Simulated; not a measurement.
# Tl4In4S8, RPBE: a self-consistent calculation at fixed positions

Program: an electronic-structure code (development build), plane waves with its own PAW datasets. The cell is a known structure type with other elements put in, at an estimated volume, with no exact symmetry. It was generated, and needn't be a real material.

## Input

Lengths are in Å, energies in eV and positions fractional. Keys for the starting density, mixing and convergence are left out.

```yaml
crystal:
  lattice:
    - [-0.08586058, 4.60786904, -0.11590694]
    - [6.16378451, -2.42911419, 0.01491501]
    - [1.97550354, 0.30483399, -13.30982077]
  atoms:
    - { symbol: Tl, position: [0.049127, 0.984114, 0.756435] }
    - { symbol: Tl, position: [0.003054, 0.998181, 0.232294] }
    - { symbol: Tl, position: [0.565541, 0.022497, 0.510562] }
    - { symbol: Tl, position: [0.534418, 0.030435, 0.01139] }
    - { symbol: In, position: [0.225022, 0.510702, 0.404993] }
    - { symbol: In, position: [0.33593, 0.561188, 0.873316] }
    - { symbol: In, position: [0.783346, 0.448221, 0.637422] }
    - { symbol: In, position: [0.729334, 0.50816, 0.13013] }
    - { symbol: S, position: [0.534859, 0.298385, 0.329719] }
    - { symbol: S, position: [0.796555, 0.307321, 0.800218] }
    - { symbol: S, position: [0.532739, 0.710828, 0.702717] }
    - { symbol: S, position: [0.219122, 0.740714, 0.202757] }
    - { symbol: S, position: [0.285077, 0.217011, 0.595196] }
    - { symbol: S, position: [0.965516, 0.195782, 0.081528] }
    - { symbol: S, position: [0.753128, 0.802893, 0.419921] }
    - { symbol: S, position: [0.021998, 0.768036, 0.917494] }
kpoints:
  mp_grid: { grid: [4, 3, 2], shift: [0.0, 0.5, 0.5] }
magnetization:
  spin_polarized: false
scf:
  occupations: { method: fermi_dirac }
  lower_state_search: "off"
hamiltonian:
  pseudopotentials: { kind: paw }
  xc: rpbe
basis:
  ecutwfc: 420
```

## Result

- Free energy: -75502.6636 eV per cell, -4718.9165 eV per atom (its zero depends on the PAW datasets)
- Energy extrapolated to zero smearing: -75502.5477 eV per cell
- Valence electrons: 152
- k-points at the start of the run: 12
- Spin: not polarised

Electrons near each atom are the smooth valence density's integral over a sphere (radii in Å: Tl 1.40, In 1.40, S 1.32). The spheres may overlap, only waves up to 11 Å⁻¹ are summed, and the values aren't ionic charges.

| Atom | Electrons |
|---|---|
| Tl 1 | 11.41 |
| Tl 2 | 11.47 |
| Tl 3 | 11.35 |
| Tl 4 | 11.45 |
| In 5 | 11.35 |
| In 6 | 11.50 |
| In 7 | 11.62 |
| In 8 | 11.38 |
| S 9 | 5.22 |
| S 10 | 5.39 |
| S 11 | 5.42 |
| S 12 | 5.42 |
| S 13 | 5.48 |
| S 14 | 5.62 |
| S 15 | 5.37 |
| S 16 | 5.37 |

Long-wave Fourier components of the smooth valence density, as the integral over the cell of the density times exp(-iG·r), in electrons:

| h k l | d, Å | Re | Im |
|---|---|---|---|
| 0 0 1 | 13.283 | -0.04 | 3.19 |
| 0 0 2 | 6.641 | -3.98 | -3.99 |
| 0 1 0 | 6.043 | 0.16 | -0.03 |
| 0 1 1 | 5.854 | 3.04 | 2.41 |
| 0 1 -1 | 5.205 | 2.55 | 8.04 |
| 0 1 2 | 4.861 | -7.95 | -9.48 |
| 0 0 3 | 4.428 | -6.79 | -6.83 |
| 1 -1 0 | 4.367 | -2.33 | -1.89 |
| 1 0 0 | 4.235 | -1.04 | 5.92 |
| 0 1 -2 | 4.160 | 13.7 | 0.39 |
| 1 0 1 | 4.159 | 5.09 | -2.67 |
| 1 -1 -1 | 4.158 | -0.05 | -1.64 |
| 1 -1 1 | 4.140 | -1.46 | -5.77 |
| 1 0 -1 | 3.921 | 4.26 | 2.51 |

This state isn't known to be the ground state.
